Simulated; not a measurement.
# Li4Ca2, a composed functional: a self-consistent calculation at fixed positions

Program: an electronic-structure code (development build), plane waves with its own PAW datasets. The cell matches entry 1536964 of the Crystallography Open Database, at 1.044 times its volume per atom.

## Input

Lengths are in Å, energies in eV and positions fractional. Keys for the starting density, mixing and convergence are left out.

```yaml
crystal:
  lattice:
    - [0.0, 4.491305, 4.491305]
    - [4.491305, 0.0, 4.491305]
    - [4.491305, 4.491305, 0.0]
  atoms:
    - { symbol: Li, position: [0.625, 0.625, 0.625] }
    - { symbol: Li, position: [0.125, 0.625, 0.625] }
    - { symbol: Li, position: [0.625, 0.625, 0.125] }
    - { symbol: Li, position: [0.625, 0.125, 0.625] }
    - { symbol: Ca, position: [0.0, 0.0, 0.0] }
    - { symbol: Ca, position: [0.25, 0.25, 0.25] }
kpoints:
  mp_grid: { grid: [4, 4, 4], shift: [0.0, 0.0, 0.0] }
magnetization:
  spin_polarized: false
scf:
  occupations: { method: fermi_dirac }
  lower_state_search: "off"
hamiltonian:
  pseudopotentials: { kind: paw }
  xc: { exchange: { rpbe: 0.5, slater: 0.5 }, correlation: pbesol }
basis:
  ecutwfc: 420
```

## Result

- Free energy: -4389.7360 eV per cell, -731.6227 eV per atom (its zero depends on the PAW datasets)
- Energy extrapolated to zero smearing: -4389.6503 eV per cell
- Valence electrons: 32
- k-points at the start of the run: 8
- Spin: not polarised

Electrons near each atom are the smooth valence density's integral over a sphere (radii in Å: Li 1.40, Ca 1.40). The spheres may overlap, only waves up to 11 Å⁻¹ are summed, and the values aren't ionic charges.

| Atom | Electrons |
|---|---|
| Li 1 | 2.44 |
| Li 2 | 2.44 |
| Li 3 | 2.44 |
| Li 4 | 2.44 |
| Ca 5 | 8.29 |
| Ca 6 | 8.29 |

Long-wave Fourier components of the smooth valence density, as its integral over the cell times exp(-iG·r), in electrons:

| h k l | d, Å | Re | Im |
|---|---|---|---|
| 0 0 1 | 5.186 | 4.35 | -4.35 |
| 0 1 0 | 5.186 | 4.35 | -4.35 |
| 1 0 0 | 5.186 | 4.35 | -4.35 |
| 1 1 1 | 5.186 | 4.35 | 4.35 |
| 0 1 -1 | 3.176 | 11.5 | 0.00 |
| 1 0 -1 | 3.176 | 11.5 | 0.00 |
| 1 1 2 | 3.176 | 11.5 | 0.00 |
| 1 -1 0 | 3.176 | 11.5 | 0.00 |
| 1 2 1 | 3.176 | 11.5 | 0.00 |
| 2 1 1 | 3.176 | 11.5 | 0.00 |
| 0 1 2 | 2.708 | 7.51 | 7.51 |
| 0 2 1 | 2.708 | 7.51 | 7.51 |
| 1 0 2 | 2.708 | 7.51 | 7.51 |
| 1 1 -1 | 2.708 | 7.51 | -7.51 |

This state isn't known to be the ground state.
